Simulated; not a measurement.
# EuCo2Al9, PBE: a self-consistent calculation at fixed positions

Program: an electronic-structure code (development build), plane waves with its own PAW datasets. The cell is a slab in vacuum. It was generated, and needn't be a real material.

## Input

Lengths are in Å, energies in eV and positions fractional. Keys for the starting density, mixing and convergence are left out.

```yaml
crystal:
  lattice:
    - [7.939955, 0.0, 0.0]
    - [4.21949, -7.672907, 0.0]
    - [0.0, 0.0, 14.191928]
  atoms:
    - { symbol: Eu, position: [0.979342, 0.030693, 0.004025] }
    - { symbol: Co, position: [0.22219, 0.542393, 0.180404] }
    - { symbol: Co, position: [0.618558, 0.756992, 0.081413] }
    - { symbol: Al, position: [0.402113, 0.240646, 0.235736] }
    - { symbol: Al, position: [0.418437, 0.622649, 0.109709] }
    - { symbol: Al, position: [0.93821, 0.616363, 0.139173] }
    - { symbol: Al, position: [0.088376, 0.76343, 0.232886] }
    - { symbol: Al, position: [0.704872, 0.960838, 0.187455] }
    - { symbol: Al, position: [0.540281, 0.302865, 0.092822] }
    - { symbol: Al, position: [0.77105, 0.468997, 0.003134] }
    - { symbol: Al, position: [0.18284, 0.277221, 0.051031] }
    - { symbol: Al, position: [0.322024, 0.016544, 0.182199] }
kpoints:
  mp_grid: { grid: [3, 3, 1], shift: [0.0, 0.0, 0.0] }
magnetization:
  spin_polarized: false
scf:
  occupations: { method: fermi_dirac }
  lower_state_search: "off"
hamiltonian:
  pseudopotentials: { kind: paw }
  xc: pbe
basis:
  ecutwfc: 420
```

## Result

- Free energy: -23839.9254 eV per cell, -1986.6604 eV per atom (its zero depends on the PAW datasets)
- Energy extrapolated to zero smearing: -23839.3241 eV per cell
- Valence electrons: 78
- k-points at the start of the run: 5
- Spin: not polarised

Electrons near each atom are the smooth valence density's integral over a sphere (radii in Å: Eu 1.40, Co 1.39, Al 1.40). The spheres may overlap, only waves up to 11 Å⁻¹ are summed, and the values aren't ionic charges.

| Atom | Electrons |
|---|---|
| Eu 1 | 14.66 |
| Co 2 | 17.26 |
| Co 3 | 16.50 |
| Al 4 | 2.12 |
| Al 5 | 2.17 |
| Al 6 | 2.37 |
| Al 7 | 2.82 |
| Al 8 | 1.97 |
| Al 9 | 2.01 |
| Al 10 | 1.84 |
| Al 11 | 1.79 |
| Al 12 | 1.89 |

Long-wave Fourier components of the smooth valence density, as its integral over the cell times exp(-iG·r), in electrons:

| h k l | d, Å | Re | Im |
|---|---|---|---|
| 0 0 1 | 14.192 | 52.6 | -41.1 |
| 0 1 0 | 7.673 | -2.33 | 16.0 |
| 1 1 0 | 7.144 | 1.61 | 6.54 |
| 0 0 2 | 7.096 | 10.4 | -39.1 |
| 1 0 0 | 6.957 | 3.15 | -4.79 |
| 0 1 1 | 6.750 | 16.9 | 22.6 |
| 0 1 -1 | 6.750 | -7.31 | -0.86 |
| 1 1 1 | 6.381 | 16.9 | 1.15 |
| 1 1 -1 | 6.381 | -9.45 | -10.7 |
| 1 0 1 | 6.247 | -7.38 | 9.25 |
| 1 0 -1 | 6.247 | 15.0 | 0.31 |
| 0 1 2 | 5.210 | 34.5 | 10.8 |
| 0 1 -2 | 5.210 | 2.30 | -10.3 |
| 1 1 2 | 5.035 | 12.0 | -12.0 |

This state isn't known to be the ground state.
